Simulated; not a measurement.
# Sn4Au4Eu4, PBEsol: a self-consistent calculation at fixed positions

Program: an electronic-structure code (development build), plane waves with its own PAW datasets. The cell is a known structure type with other elements put in, at an estimated volume. It was generated, and needn't be a real material.

## Input

Lengths are in Å, energies in eV and positions fractional. Keys for the starting density, mixing and convergence are left out.

```yaml
crystal:
  lattice:
    - [8.064011, 0.0, 0.0]
    - [0.0, 4.709613, 0.0]
    - [0.0, 0.0, 9.266579]
  atoms:
    - { symbol: Sn, position: [0.1368, 0.25, 0.0623] }
    - { symbol: Sn, position: [0.3632, 0.75, 0.5623] }
    - { symbol: Sn, position: [0.6368, 0.25, 0.4377] }
    - { symbol: Sn, position: [0.8632, 0.75, 0.9377] }
    - { symbol: Au, position: [0.2748, 0.25, 0.37819] }
    - { symbol: Au, position: [0.2252, 0.75, 0.87819] }
    - { symbol: Au, position: [0.7748, 0.25, 0.12181] }
    - { symbol: Au, position: [0.7252, 0.75, 0.62181] }
    - { symbol: Eu, position: [0.0298, 0.25, 0.67711] }
    - { symbol: Eu, position: [0.4702, 0.75, 0.17711] }
    - { symbol: Eu, position: [0.5298, 0.25, 0.82289] }
    - { symbol: Eu, position: [0.9702, 0.75, 0.32289] }
kpoints:
  mp_grid: { grid: [3, 4, 2], shift: [0.0, 0.5, 0.5] }
magnetization:
  spin_polarized: false
scf:
  occupations: { method: fermi_dirac }
  lower_state_search: "off"
hamiltonian:
  pseudopotentials: { kind: paw }
  xc: pbesol
basis:
  ecutwfc: 420
```

## Result

- Free energy: -110465.1900 eV per cell, -9205.4325 eV per atom (its zero depends on the PAW datasets)
- Energy extrapolated to zero smearing: -110463.3071 eV per cell
- Valence electrons: 200
- k-points at the start of the run: 4
- Spin: not polarised

Electrons near each atom are the smooth valence density's integral over a sphere (radii in Å: Sn 1.40, Au 1.40, Eu 1.40). The spheres may overlap, only waves up to 11 Å⁻¹ are summed, and the values aren't ionic charges.

| Atom | Electrons |
|---|---|
| Sn 1 | 12.14 |
| Sn 2 | 12.14 |
| Sn 3 | 12.14 |
| Sn 4 | 12.14 |
| Au 5 | 17.77 |
| Au 6 | 17.77 |
| Au 7 | 17.77 |
| Au 8 | 17.77 |
| Eu 9 | 14.63 |
| Eu 10 | 14.63 |
| Eu 11 | 14.63 |
| Eu 12 | 14.63 |

Long-wave Fourier components of the smooth valence density, as its integral over the cell times exp(-iG·r), in electrons:

| h k l | d, Å | Re | Im |
|---|---|---|---|
| 1 0 1 | 6.083 | 11.6 | 0.00 |
| 1 0 -1 | 6.083 | 11.6 | 0.00 |
| 0 0 2 | 4.633 | 1.82 | 0.00 |
| 0 1 1 | 4.199 | -12.9 | 0.00 |
| 0 1 -1 | 4.199 | 12.9 | 0.00 |
| 2 0 0 | 4.032 | -16.6 | 0.00 |
| 1 0 2 | 4.017 | 28.4 | 0.00 |
| 1 0 -2 | 4.017 | -28.4 | 0.00 |
| 1 1 1 | 3.724 | 16.1 | 0.00 |
| 1 1 -1 | 3.724 | 16.1 | 0.00 |
| 1 -1 1 | 3.724 | -16.1 | 0.00 |
| 1 -1 -1 | 3.724 | -16.1 | 0.00 |
| 2 0 1 | 3.697 | 12.0 | 0.00 |
| 2 0 -1 | 3.697 | -12.0 | 0.00 |

This state isn't known to be the ground state.
